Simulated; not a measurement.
# TmCu5, PBE: a self-consistent calculation at fixed positions

Program: an electronic-structure code (development build), plane waves with its own PAW datasets. The cell is strained, with displaced atoms. It was generated, and needn't be a real material.

## Input

Lengths are in Å, energies in eV and positions fractional. Keys for the starting density, mixing and convergence are left out.

```yaml
crystal:
  lattice:
    - [-0.107076, 3.290224, 3.405074]
    - [3.089991, -0.033874, 3.331872]
    - [3.170099, 3.297131, -0.113982]
  atoms:
    - { symbol: Tm, position: [0.983188, 0.028522, 0.970442] }
    - { symbol: Cu, position: [0.638549, 0.612341, 0.629858] }
    - { symbol: Cu, position: [0.099661, 0.647627, 0.635748] }
    - { symbol: Cu, position: [0.58058, 0.645664, 0.1512] }
    - { symbol: Cu, position: [0.621707, 0.094656, 0.638775] }
    - { symbol: Cu, position: [0.248637, 0.256027, 0.257438] }
kpoints:
  mp_grid: { grid: [5, 5, 5], shift: [0.0, 0.5, 0.5] }
magnetization:
  spin_polarized: false
scf:
  occupations: { method: fermi_dirac }
  lower_state_search: "off"
hamiltonian:
  pseudopotentials: { kind: paw }
  xc: pbe
basis:
  ecutwfc: 420
```

## Result

- Free energy: -46036.0409 eV per cell, -7672.6735 eV per atom (its zero depends on the PAW datasets)
- Energy extrapolated to zero smearing: -46035.8395 eV per cell
- Valence electrons: 118
- k-points at the start of the run: 63
- Spin: not polarised

Electrons near each atom are the smooth valence density's integral over a sphere (radii in Å: Tm 1.40, Cu 1.40). The spheres may overlap, only waves up to 11 Å⁻¹ are summed, and the values aren't ionic charges.

| Atom | Electrons |
|---|---|
| Tm 1 | 21.29 |
| Cu 2 | 19.29 |
| Cu 3 | 19.26 |
| Cu 4 | 19.12 |
| Cu 5 | 19.33 |
| Cu 6 | 18.67 |

Long-wave Fourier components of the smooth valence density, as its integral over the cell times exp(-iG·r), in electrons:

| h k l | d, Å | Re | Im |
|---|---|---|---|
| 0 0 1 | 3.888 | -5.64 | 10.3 |
| 1 0 0 | 3.880 | -4.96 | 7.62 |
| 0 1 0 | 3.765 | -1.31 | 7.69 |
| 1 1 1 | 3.714 | -2.52 | -5.59 |
| 1 1 0 | 3.421 | 0.22 | -0.98 |
| 1 0 1 | 3.310 | -5.15 | 5.35 |
| 0 1 1 | 3.180 | 1.79 | 1.00 |
| 1 0 -1 | 2.398 | 27.9 | -8.14 |
| 0 1 -1 | 2.394 | 25.9 | -8.24 |
| 2 1 1 | 2.364 | 25.5 | 7.37 |
| 1 -1 0 | 2.303 | 24.7 | 5.60 |
| 1 1 2 | 2.283 | 25.0 | 4.37 |
| 1 2 1 | 2.266 | 25.6 | -10.8 |
| 1 1 -1 | 2.082 | 33.0 | -25.0 |

This state isn't known to be the ground state.
